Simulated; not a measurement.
# W4Sr2Si4, r2SCAN: a self-consistent calculation at fixed positions

Program: an electronic-structure code (development build), plane waves with its own PAW datasets. The cell is a known structure type with other elements put in, at an estimated volume. It was generated, and needn't be a real material.

## Input

Lengths are in Å, energies in eV and positions fractional. Keys for the starting density, mixing and convergence are left out.

```yaml
crystal:
  lattice:
    - [0.0, 5.232177, 3.333919]
    - [0.0, -5.232177, 3.333919]
    - [5.940822, 0.0, -3.333919]
  atoms:
    - { symbol: W, position: [0.3699, 0.3699, 0.7398] }
    - { symbol: W, position: [0.6301, 0.6301, 0.2602] }
    - { symbol: W, position: [0.3801, 0.8801, 0.7602] }
    - { symbol: W, position: [0.1199, 0.6199, 0.2398] }
    - { symbol: Sr, position: [0.0, 0.0, 0.0] }
    - { symbol: Sr, position: [0.75, 0.25, 0.5] }
    - { symbol: Si, position: [0.328, 0.672, 0.0] }
    - { symbol: Si, position: [0.672, 0.328, 0.0] }
    - { symbol: Si, position: [0.422, 0.578, 0.5] }
    - { symbol: Si, position: [0.078, 0.922, 0.5] }
kpoints:
  mp_grid: { grid: [4, 4, 3], shift: [0.5, 0.5, 0.5] }
magnetization:
  spin_polarized: false
scf:
  occupations: { method: gaussian, width: 0.1294 }
  lower_state_search: "off"
hamiltonian:
  pseudopotentials: { kind: paw }
  xc: r2scan
basis:
  ecutwfc: 500
```

## Result

- Free energy: -51251.5522 eV per cell, -5125.1552 eV per atom (its zero depends on the PAW datasets)
- Energy extrapolated to zero smearing: -51251.4948 eV per cell
- Valence electrons: 92
- k-points at the start of the run: 16
- Spin: not polarised

Electrons near each atom are the smooth valence density's integral over a sphere (radii in Å: W 1.40, Sr 1.40, Si 1.40). The spheres may overlap, only waves up to 11 Å⁻¹ are summed, and the values aren't ionic charges.

| Atom | Electrons |
|---|---|
| W 1 | 12.78 |
| W 2 | 12.78 |
| W 3 | 12.78 |
| W 4 | 12.78 |
| Sr 5 | 8.02 |
| Sr 6 | 8.02 |
| Si 7 | 4.20 |
| Si 8 | 4.20 |
| Si 9 | 4.20 |
| Si 10 | 4.20 |

Long-wave Fourier components of the smooth valence density, as its integral over the cell times exp(-iG·r), in electrons:

| h k l | d, Å | Re | Im |
|---|---|---|---|
| 0 1 0 | 5.083 | -10.4 | 10.4 |
| 0 1 -1 | 5.083 | -10.4 | -10.4 |
| 1 0 0 | 5.083 | -10.4 | -10.4 |
| 1 0 -1 | 5.083 | -10.4 | 10.4 |
| 1 -1 1 | 3.926 | 5.15 | 0.00 |
| 1 -1 -1 | 3.926 | 5.15 | 0.00 |
| 0 1 1 | 3.238 | 16.1 | 16.1 |
| 0 1 -2 | 3.238 | 16.1 | -16.1 |
| 1 0 1 | 3.238 | 16.1 | -16.1 |
| 1 0 -2 | 3.238 | 16.1 | 16.1 |
| 1 -2 0 | 2.991 | -3.22 | 3.22 |
| 1 -2 1 | 2.991 | -3.22 | -3.22 |
| 2 -1 0 | 2.991 | -3.22 | 3.22 |
| 2 -1 -1 | 2.991 | -3.22 | -3.22 |

This state isn't known to be the ground state.
